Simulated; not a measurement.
# PdCrSe2, r2SCAN with spin-orbit coupling: a self-consistent calculation at fixed positions

Program: an electronic-structure code (development build), plane waves with its own PAW datasets. The cell is a known structure type with other elements put in, then strained and with its atoms displaced. It was generated, and needn't be a real material.

## Input

Lengths are in Å, energies in eV and positions fractional. Keys for the starting density, mixing and convergence are left out.

```yaml
crystal:
  lattice:
    - [1.916513, 3.182513, -0.001818]
    - [-1.792034, 3.110645, 0.024934]
    - [-1.884337, 1.03827, 7.196484]
  atoms:
    - { symbol: Pd, position: [0.050568, 0.765541, 0.441028] }
    - { symbol: Cr, position: [0.892452, 0.003044, 0.008593] }
    - { symbol: Se, position: [0.262944, 0.466232, 0.819188] }
    - { symbol: Se, position: [0.723482, 0.572952, 0.23376] }
kpoints:
  mp_grid: { grid: [6, 6, 3], shift: [0.0, 0.5, 0.0] }
magnetization:
  noncollinear: true
  spin_orbit: true
scf:
  occupations: { method: gaussian, width: 0.0208 }
hamiltonian:
  pseudopotentials: { kind: paw_fr }
  xc: r2scan
basis:
  ecutwfc: 500
```

## Result

- Free energy: -21309.4159 eV per cell, -5327.3540 eV per atom (its zero depends on the PAW datasets)
- Energy extrapolated to zero smearing: -21309.4154 eV per cell
- Valence electrons: 64
- k-points at the start of the run: 54
- Spin: spinor wavefunctions, with every site's spin moment under 0.01 μB

Electrons near each atom are the smooth valence density's integral over a sphere (radii in Å: Pd 1.40, Cr 1.40, Se 1.40). The spheres may overlap, only waves up to 11 Å⁻¹ are summed, and the values aren't ionic charges.

| Atom | Electrons |
|---|---|
| Pd 1 | 17.21 |
| Cr 2 | 13.36 |
| Se 3 | 15.11 |
| Se 4 | 15.25 |

Long-wave Fourier components of the smooth valence density, as its integral over the cell times exp(-iG·r), in electrons:

| h k l | d, Å | Re | Im |
|---|---|---|---|
| 0 0 1 | 7.178 | 5.12 | -7.95 |
| 0 0 2 | 3.589 | 0.46 | 14.6 |
| 1 0 0 | 3.209 | 16.4 | 2.20 |
| 1 0 -1 | 3.118 | -23.7 | 9.48 |
| 0 1 1 | 3.114 | 14.2 | -12.7 |
| 1 1 0 | 3.108 | 7.68 | 17.3 |
| 1 1 1 | 3.025 | -13.9 | -0.98 |
| 0 1 0 | 3.001 | -9.87 | 14.0 |
| 1 0 1 | 2.771 | 15.1 | 2.22 |
| 0 1 2 | 2.731 | 20.1 | -1.26 |
| 1 1 -1 | 2.707 | 16.8 | -0.29 |
| 1 0 -2 | 2.605 | 3.56 | -5.86 |
| 1 1 2 | 2.549 | -1.95 | 16.5 |
| 0 1 -1 | 2.518 | -7.22 | -9.05 |

A later search on this cell and these settings reached a state 383 meV per atom lower, so the state above isn't the ground state.
